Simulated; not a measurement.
# SrB6Ge4Yb2Rh4, PBE: a self-consistent calculation at fixed positions

Program: an electronic-structure code (development build), plane waves with its own PAW datasets. The cell is a stack of two films. It was generated, and needn't be a real material.

## Input

Lengths are in Å, energies in eV and positions fractional. Keys for the starting density, mixing and convergence are left out.

```yaml
crystal:
  lattice:
    - [4.288521, -0.091669, 0.092523]
    - [0.091669, -4.020988, -0.098118]
    - [0.328444, 0.348307, 15.148084]
  atoms:
    - { symbol: Sr, position: [0.353842, 0.542041, 0.107608] }
    - { symbol: B, position: [0.549548, 0.047724, 0.241266] }
    - { symbol: B, position: [0.146148, 0.980377, 0.255782] }
    - { symbol: B, position: [0.898413, 0.039706, 0.172551] }
    - { symbol: B, position: [0.837331, 0.038701, 0.049622] }
    - { symbol: B, position: [0.865117, 0.726649, 0.251649] }
    - { symbol: B, position: [0.781497, 0.336, 0.249797] }
    - { symbol: Ge, position: [0.908052, 0.001741, 0.433977] }
    - { symbol: Ge, position: [0.375868, 0.600437, 0.768108] }
    - { symbol: Ge, position: [0.359197, 0.540804, 0.601734] }
    - { symbol: Ge, position: [0.895396, 0.002798, 0.940108] }
    - { symbol: Yb, position: [0.407434, 0.534474, 0.364562] }
    - { symbol: Yb, position: [0.884207, 0.015255, 0.692792] }
    - { symbol: Rh, position: [0.888054, 0.525066, 0.521506] }
    - { symbol: Rh, position: [0.390894, 0.056903, 0.86305] }
    - { symbol: Rh, position: [0.396851, 0.040206, 0.535542] }
    - { symbol: Rh, position: [0.880907, 0.559359, 0.862589] }
kpoints:
  mp_grid: { grid: [4, 5, 2], shift: [0.5, 0.5, 0.0] }
magnetization:
  spin_polarized: false
scf:
  occupations: { method: fermi_dirac }
  lower_state_search: "off"
hamiltonian:
  pseudopotentials: { kind: paw }
  xc: pbe
basis:
  ecutwfc: 420
```

## Result

- Free energy: -74863.8080 eV per cell, -4403.7534 eV per atom (its zero depends on the PAW datasets)
- Energy extrapolated to zero smearing: -74863.6182 eV per cell
- Valence electrons: 200
- k-points at the start of the run: 20
- Spin: not polarised

Electrons near each atom are the smooth valence density's integral over a sphere (radii in Å: Sr 1.40, B 1.15, Ge 1.40, Yb 1.40, Rh 1.40). The spheres may overlap, only waves up to 11 Å⁻¹ are summed, and the values aren't ionic charges.

| Atom | Electrons |
|---|---|
| Sr 1 | 8.05 |
| B 2 | 3.41 |
| B 3 | 3.28 |
| B 4 | 3.40 |
| B 5 | 3.09 |
| B 6 | 3.44 |
| B 7 | 3.55 |
| Ge 8 | 13.16 |
| Ge 9 | 13.31 |
| Ge 10 | 13.73 |
| Ge 11 | 14.24 |
| Yb 12 | 22.12 |
| Yb 13 | 22.01 |
| Rh 14 | 16.51 |
| Rh 15 | 16.41 |
| Rh 16 | 16.59 |
| Rh 17 | 16.58 |

Long-wave Fourier components of the smooth valence density, as its integral over the cell times exp(-iG·r), in electrons:

| h k l | d, Å | Re | Im |
|---|---|---|---|
| 0 0 1 | 15.124 | -32.5 | 35.8 |
| 0 0 2 | 7.562 | 6.12 | 24.3 |
| 0 0 3 | 5.041 | -16.4 | 9.22 |
| 1 0 0 | 4.282 | 0.38 | 0.30 |
| 1 0 1 | 4.170 | 2.89 | 18.5 |
| 1 0 -1 | 4.072 | 14.2 | -3.51 |
| 0 1 0 | 4.015 | 3.14 | 10.9 |
| 0 1 -1 | 3.928 | 14.8 | -17.6 |
| 0 1 1 | 3.834 | 9.05 | 13.8 |
| 1 0 2 | 3.800 | 6.81 | 0.36 |
| 0 0 4 | 3.781 | -18.2 | -2.04 |
| 1 0 -2 | 3.656 | 9.30 | 7.89 |
| 0 1 -2 | 3.620 | 9.17 | 0.03 |
| 0 1 2 | 3.476 | 1.29 | -10.8 |

This state isn't known to be the ground state.
